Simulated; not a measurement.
# Br6TeCs2, r2SCAN: a self-consistent calculation at fixed positions

Program: an electronic-structure code (development build), plane waves with its own PAW datasets. The cell is a known structure type with other elements put in, at an estimated volume, with no exact symmetry. It was generated, and needn't be a real material.

## Input

Lengths are in Å, energies in eV and positions fractional. Keys for the starting density, mixing and convergence are left out.

```yaml
crystal:
  lattice:
    - [0.14372777, 5.56782118, 5.4631947]
    - [5.61753046, 0.10692043, 5.50000205]
    - [5.68460821, 5.67170627, 0.03984268]
  atoms:
    - { symbol: Br, position: [0.762872, 0.263925, 0.206819] }
    - { symbol: Br, position: [0.226543, 0.77924, 0.221327] }
    - { symbol: Br, position: [0.27577, 0.720927, 0.772591] }
    - { symbol: Br, position: [0.756071, 0.238997, 0.754197] }
    - { symbol: Br, position: [0.234821, 0.224566, 0.763947] }
    - { symbol: Br, position: [0.755387, 0.760191, 0.242591] }
    - { symbol: Te, position: [0.033146, 0.009957, 0.972579] }
    - { symbol: Cs, position: [0.232987, 0.275503, 0.243478] }
    - { symbol: Cs, position: [0.746463, 0.738851, 0.762708] }
kpoints:
  mp_grid: { grid: [3, 3, 3], shift: [0.0, 0.0, 0.0] }
magnetization:
  spin_polarized: false
scf:
  occupations: { method: fermi_dirac }
  lower_state_search: "off"
hamiltonian:
  pseudopotentials: { kind: paw }
  xc: r2scan
basis:
  ecutwfc: 500
```

## Result

- Free energy: -35133.6686 eV per cell, -3903.7410 eV per atom (its zero depends on the PAW datasets)
- Energy extrapolated to zero smearing: -35133.6686 eV per cell
- Valence electrons: 76
- k-points at the start of the run: 14
- Spin: not polarised

Electrons near each atom are the smooth valence density's integral over a sphere (radii in Å: Br 1.40, Te 1.40, Cs 1.40). The spheres may overlap, only waves up to 11 Å⁻¹ are summed, and the values aren't ionic charges.

| Atom | Electrons |
|---|---|
| Br 1 | 6.07 |
| Br 2 | 6.16 |
| Br 3 | 6.07 |
| Br 4 | 6.08 |
| Br 5 | 6.29 |
| Br 6 | 6.08 |
| Te 7 | 14.08 |
| Cs 8 | 6.67 |
| Cs 9 | 6.67 |

Long-wave Fourier components of the smooth valence density, as the integral over the cell of the density times exp(-iG·r), in electrons:

| h k l | d, Å | Re | Im |
|---|---|---|---|
| 1 1 1 | 6.501 | 17.2 | -0.86 |
| 0 0 1 | 6.439 | 18.7 | 2.41 |
| 0 1 0 | 6.339 | 13.2 | -0.73 |
| 1 0 0 | 6.283 | 15.2 | -2.26 |
| 0 1 1 | 5.576 | 11.6 | 1.52 |
| 1 0 1 | 5.563 | 11.6 | -2.93 |
| 1 1 0 | 5.461 | 11.2 | -5.39 |
| 1 1 2 | 4.015 | 12.5 | -0.77 |
| 1 2 1 | 3.929 | 11.7 | -3.24 |
| 2 1 1 | 3.898 | 11.3 | -5.61 |
| 0 1 -1 | 3.897 | 11.2 | -2.41 |
| 1 0 -1 | 3.875 | 11.1 | -2.46 |
| 1 -1 0 | 3.866 | 11.7 | -0.29 |
| 1 2 2 | 3.404 | 9.73 | 0.22 |

This state isn't known to be the ground state.
